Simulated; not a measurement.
# Pt4Sr2Cd8, a composed functional: a self-consistent calculation at fixed positions

Program: an electronic-structure code (development build), plane waves with its own PAW datasets. The cell is a known structure type with other elements put in, at an estimated volume, with no exact symmetry. It was generated, and needn't be a real material.

## Input

Lengths are in Å, energies in eV and positions fractional. Keys for the starting density, mixing and convergence are left out.

```yaml
crystal:
  lattice:
    - [8.21069676, -0.07701764, 0.00689794]
    - [-0.07701764, 8.25389332, -0.03628363]
    - [0.00375379, -0.01974637, 4.41217769]
  atoms:
    - { symbol: Pt, position: [0.271347, 0.289674, 0.941721] }
    - { symbol: Pt, position: [0.239985, 0.773581, 0.476621] }
    - { symbol: Pt, position: [0.711615, 0.754779, 0.027171] }
    - { symbol: Pt, position: [0.783, 0.21441, 0.504911] }
    - { symbol: Sr, position: [0.01424, 0.996128, 0.046631] }
    - { symbol: Sr, position: [0.509371, 0.482772, 0.486468] }
    - { symbol: Cd, position: [0.848859, 0.374691, 0.014261] }
    - { symbol: Cd, position: [0.090301, 0.36074, 0.529635] }
    - { symbol: Cd, position: [0.144059, 0.583473, 0.97578] }
    - { symbol: Cd, position: [0.904873, 0.639735, 0.533446] }
    - { symbol: Cd, position: [0.350197, 0.110015, 0.518817] }
    - { symbol: Cd, position: [0.601251, 0.149376, 0.003023] }
    - { symbol: Cd, position: [0.666966, 0.931068, 0.570023] }
    - { symbol: Cd, position: [0.397261, 0.847994, 0.995982] }
kpoints:
  mp_grid: { grid: [3, 2, 4], shift: [0.0, 0.0, 0.5] }
magnetization:
  spin_polarized: false
scf:
  occupations: { method: fermi_dirac }
  lower_state_search: "off"
hamiltonian:
  pseudopotentials: { kind: paw }
  xc: { exchange: b88, correlation: lyp }
basis:
  ecutwfc: 420
```

## Result

- Free energy: -123473.9541 eV per cell, -8819.5681 eV per atom (its zero depends on the PAW datasets)
- Energy extrapolated to zero smearing: -123473.8524 eV per cell
- Valence electrons: 252
- k-points at the start of the run: 12
- Spin: not polarised

Electrons near each atom are the smooth valence density's integral over a sphere (radii in Å: Pt 1.40, Sr 1.40, Cd 1.40). The spheres may overlap, only waves up to 11 Å⁻¹ are summed, and the values aren't ionic charges.

| Atom | Electrons |
|---|---|
| Pt 1 | 17.19 |
| Pt 2 | 17.04 |
| Pt 3 | 17.02 |
| Pt 4 | 17.19 |
| Sr 5 | 8.04 |
| Sr 6 | 8.03 |
| Cd 7 | 18.97 |
| Cd 8 | 19.06 |
| Cd 9 | 18.95 |
| Cd 10 | 18.83 |
| Cd 11 | 18.96 |
| Cd 12 | 18.97 |
| Cd 13 | 19.07 |
| Cd 14 | 18.98 |

Long-wave Fourier components of the smooth valence density, as its integral over the cell times exp(-iG·r), in electrons:

| h k l | d, Å | Re | Im |
|---|---|---|---|
| 0 1 0 | 8.253 | 2.54 | -7.75 |
| 1 0 0 | 8.210 | 1.60 | 1.01 |
| 1 -1 0 | 5.875 | -55.9 | 10.9 |
| 1 1 0 | 5.766 | -47.7 | 6.84 |
| 0 0 1 | 4.412 | 0.80 | 15.0 |
| 0 2 0 | 4.126 | -33.8 | 5.61 |
| 2 0 0 | 4.105 | -39.4 | 0.72 |
| 0 1 -1 | 3.905 | -11.7 | 2.84 |
| 1 0 1 | 3.889 | -9.12 | -0.05 |
| 1 0 -1 | 3.884 | -15.7 | 0.08 |
| 0 1 1 | 3.877 | -2.53 | 2.47 |
| 1 -2 0 | 3.715 | -0.66 | -1.41 |
| 2 -1 0 | 3.703 | -11.6 | 1.44 |
| 1 2 0 | 3.659 | 6.12 | 1.20 |

This state isn't known to be the ground state.
